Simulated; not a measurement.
# MnAuSb, a composed functional: a self-consistent calculation at fixed positions

Program: an electronic-structure code (development build), plane waves with its own PAW datasets. The cell is strained, with displaced atoms. It was generated, and needn't be a real material.

## Input

Lengths are in Å, energies in eV and positions fractional. Keys for the starting density, mixing and convergence are left out.

```yaml
crystal:
  lattice:
    - [-0.032457, 3.098688, 3.09718]
    - [3.148547, -0.112173, 3.176895]
    - [3.062737, 3.092594, -0.026363]
  atoms:
    - { symbol: Mn, position: [0.493182, 0.457742, 0.580367], spin: 4.5 }
    - { symbol: Au, position: [0.316257, 0.267195, 0.251181], spin: 0.0 }
    - { symbol: Sb, position: [0.944522, 0.079225, 0.98542], spin: 0.0 }
kpoints:
  mp_grid: { grid: [3, 3, 3], shift: [0, 0, 0] }
magnetization:
  spin_polarized: true
scf:
  occupations: { method: fermi_dirac, width: 0.1143 }
hamiltonian:
  pseudopotentials: { kind: paw }
  xc:
    exchange: pbe
    correlation: pbe
    exx: [{ coeff: 0.159, omega: 0.825 }, { coeff: 0.083 }]
basis:
  ecutwfc: 420
```

## Result

The hybrid ran on the mesh above. Its free energy and density were then corrected to a 5×5×5 mesh, by adding the change that a PBE run showed between the two meshes.

- Free energy: -23533.7360 eV per cell, -7844.5787 eV per atom (its zero depends on the PAW datasets)
- Valence electrons: 49
- k-points at the start of the run: 14
- Spin: collinear
- Total spin moment of the cell: about 4.7 μB

Electrons near each atom are the smooth valence density's integral over a sphere (radii in Å: Mn 1.40, Au 1.40, Sb 1.40). The spheres may overlap, only waves up to 11 Å⁻¹ are summed, and the values aren't ionic charges. The spin moments are the program's own, from other spheres that don't overlap.

| Atom | Electrons | Spin moment, μB |
|---|---|---|
| Mn 1 | 14.22 | 3.98 |
| Au 2 | 18.36 | 0.07 |
| Sb 3 | 13.48 | 0.01 |

Long-wave Fourier components of the smooth valence density, as its integral over the cell times exp(-iG·r), in electrons:

| h k l | d, Å | Re | Im |
|---|---|---|---|
| 0 1 0 | 3.734 | -3.50 | -21.7 |
| 1 0 0 | 3.611 | -7.28 | -9.33 |
| 0 0 1 | 3.600 | 0.12 | -6.99 |
| 1 1 1 | 3.561 | 5.77 | 13.1 |
| 1 0 1 | 3.149 | 6.72 | 4.18 |
| 1 1 0 | 3.149 | 8.70 | 8.04 |
| 0 1 1 | 3.120 | 6.66 | -4.73 |
| 0 1 -1 | 2.264 | 20.1 | 1.35 |
| 1 -1 0 | 2.259 | 20.8 | 0.50 |
| 1 2 1 | 2.234 | 20.7 | -7.88 |
| 1 0 -1 | 2.199 | 20.8 | 2.67 |
| 2 1 1 | 2.190 | 19.0 | -6.01 |
| 1 1 2 | 2.176 | 19.5 | -9.15 |
| 1 -1 1 | 1.938 | -4.26 | 3.19 |

This state isn't known to be the ground state.
